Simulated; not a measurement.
# Ag2ErIn, PBE: a self-consistent calculation at fixed positions

Program: an electronic-structure code (development build), plane waves with its own PAW datasets. The cell is strained, with displaced atoms. It was generated, and needn't be a real material.

## Input

Lengths are in Å, energies in eV and positions fractional. Keys for the starting density, mixing and convergence are left out.

```yaml
crystal:
  lattice:
    - [-0.072414, 3.368968, 3.3705]
    - [3.437394, -0.043003, 3.341089]
    - [3.462105, 3.364268, -0.067714]
  atoms:
    - { symbol: Ag, position: [0.261396, 0.22405, 0.296993] }
    - { symbol: Ag, position: [0.770332, 0.802229, 0.758079] }
    - { symbol: Er, position: [0.973982, 0.00656, 0.019643] }
    - { symbol: In, position: [0.473199, 0.55307, 0.437481] }
kpoints:
  mp_grid: { grid: [5, 5, 5], shift: [0.5, 0.0, 0.5] }
magnetization:
  spin_polarized: true
scf:
  occupations: { method: fermi_dirac }
hamiltonian:
  pseudopotentials: { kind: paw }
  xc: pbe
basis:
  ecutwfc: 420
```

## Result

- Free energy: -32866.7440 eV per cell, -8216.6860 eV per atom (its zero depends on the PAW datasets)
- Energy extrapolated to zero smearing: -32866.6589 eV per cell
- Valence electrons: 73
- k-points at the start of the run: 63
- Spin: collinear
- Total spin moment of the cell: about 2.6 μB

Electrons near each atom are the smooth valence density's integral over a sphere (radii in Å: Ag 1.40, Er 1.40, In 1.40). The spheres may overlap, only waves up to 11 Å⁻¹ are summed, and the values aren't ionic charges. The spin moments are the program's own, from other spheres that don't overlap.

| Atom | Electrons | Spin moment, μB |
|---|---|---|
| Ag 1 | 18.24 | 0.00 |
| Ag 2 | 18.23 | 0.00 |
| Er 3 | 20.06 | 2.55 |
| In 4 | 11.63 | 0.00 |

Long-wave Fourier components of the smooth valence density, as its integral over the cell times exp(-iG·r), in electrons:

| h k l | d, Å | Re | Im |
|---|---|---|---|
| 1 0 0 | 3.989 | 8.30 | 1.11 |
| 0 0 1 | 3.983 | 4.56 | -5.03 |
| 0 1 0 | 3.945 | 15.2 | 1.75 |
| 1 1 1 | 3.879 | 3.57 | -0.53 |
| 0 1 1 | 3.485 | -2.59 | 4.91 |
| 1 1 0 | 3.389 | -2.22 | 5.33 |
| 1 0 1 | 3.388 | -3.61 | 12.4 |
| 1 0 -1 | 2.465 | 39.0 | 3.71 |
| 1 -1 0 | 2.446 | 38.2 | 5.11 |
| 1 1 2 | 2.412 | 35.0 | -8.53 |
| 0 1 -1 | 2.410 | 36.0 | -1.21 |
| 1 2 1 | 2.396 | 35.4 | -9.24 |
| 2 1 1 | 2.382 | 35.6 | -4.66 |
| 1 -1 -1 | 2.113 | 6.94 | 3.20 |

This state isn't known to be the ground state. An open f shell has many self-consistent states, and a run often ends in a higher one.
